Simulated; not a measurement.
# Mn2P2Rb2, PBE +U: a self-consistent calculation at fixed positions

Program: an electronic-structure code (development build), plane waves with its own PAW datasets. The cell matches entry 1521903 of the Crystallography Open Database, at 1.040 times its volume per atom.

## Input

Lengths are in Å, energies in eV and positions fractional. Keys for the starting density, mixing and convergence are left out.

```yaml
crystal:
  lattice:
    - [4.32236482, 0.0, 0.0]
    - [0.0, 4.32236482, 0.0]
    - [0.0, 0.0, 8.06010599]
  atoms:
    - { symbol: Mn, position: [0.0, 0.0, 0.0], spin: 4.5, spin_axis: [0.44721, 0.0, 0.89443] }
    - { symbol: Mn, position: [0.5, 0.5, 0.0], spin: 4.5, spin_axis: [0.44721, 0.0, -0.89443] }
    - { symbol: P, position: [0.0, 0.5, 0.1764] }
    - { symbol: P, position: [0.5, 0.0, 0.8236] }
    - { symbol: Rb, position: [0.0, 0.5, 0.6414] }
    - { symbol: Rb, position: [0.5, 0.0, 0.3586] }
kpoints:
  mp_grid: { grid: [4, 4, 3], shift: [0.0, 0.0, 0.5] }
magnetization:
  noncollinear: true
  spin_orbit: false
scf:
  occupations: { method: fermi_dirac, width: 0.144 }
hamiltonian:
  pseudopotentials: { kind: paw }
  xc: pbe
  hubbard:
    projectors: all-electron-ortho-atomic
    sites: [{ species: Mn, l: d, u_eff: 4.94 }]
total_charge: -1
basis:
  ecutwfc: 420
```

## Result

- Free energy: -15833.7072 eV per cell, -2638.9512 eV per atom (its zero depends on the PAW datasets)
- Energy extrapolated to zero smearing: -15833.5825 eV per cell
- Valence electrons: 59
- k-points at the start of the run: 19
- Spin: spinor wavefunctions
- Total spin moment of the cell: about (0.0, 0.0, 0.0) μB

Electrons near each atom are the smooth valence density's integral over a sphere (radii in Å: Mn 1.40, P 1.39, Rb 1.40). The spheres may overlap, only waves up to 11 Å⁻¹ are summed, and the values aren't ionic charges. The spin moments are the program's own, under a smooth weight round each atom that overlaps its neighbours', so an atom can show some of a neighbour's spin and they needn't add up to the total.

| Atom | Electrons | Spin moment (x, y, z), μB |
|---|---|---|
| Mn 1 | 14.10 | 0.00, 0.00, 4.05 |
| Mn 2 | 14.10 | 0.00, 0.00, -4.05 |
| P 3 | 4.62 | 0.00, 0.00, 0.00 |
| P 4 | 4.62 | 0.00, 0.00, 0.00 |
| Rb 5 | 7.55 | 0.00, 0.00, 0.00 |
| Rb 6 | 7.55 | 0.00, 0.00, 0.00 |

Eigenvalues of the Hubbard occupation matrices (spin and orbital together):

- Mn 1 3d: 0.06 0.07 0.10 0.10 0.12 0.99 0.99 0.99 0.99 0.99
- Mn 2 3d: 0.06 0.07 0.10 0.10 0.12 0.99 0.99 0.99 0.99 0.99

Long-wave Fourier components of the smooth valence density, as its integral over the cell times exp(-iG·r), in electrons:

| h k l | d, Å | Re | Im |
|---|---|---|---|
| 0 0 1 | 8.060 | 22.3 | 0.00 |
| 0 0 2 | 4.030 | 17.8 | 0.00 |
| 0 1 1 | 3.809 | 0.00 | -3.24 |
| 0 1 -1 | 3.809 | 0.00 | 3.24 |
| 1 0 1 | 3.809 | 0.00 | 3.24 |
| 1 0 -1 | 3.809 | 0.00 | -3.24 |
| 1 1 0 | 3.056 | 8.46 | 0.00 |
| 1 -1 0 | 3.056 | 8.46 | 0.00 |
| 0 1 2 | 2.948 | 0.00 | 10.7 |
| 0 1 -2 | 2.948 | 0.00 | -10.7 |
| 1 0 2 | 2.948 | 0.00 | -10.7 |
| 1 0 -2 | 2.948 | 0.00 | 10.7 |
| 1 1 1 | 2.858 | 23.5 | 0.00 |
| 1 1 -1 | 2.858 | 23.5 | 0.00 |

This state isn't known to be the ground state.
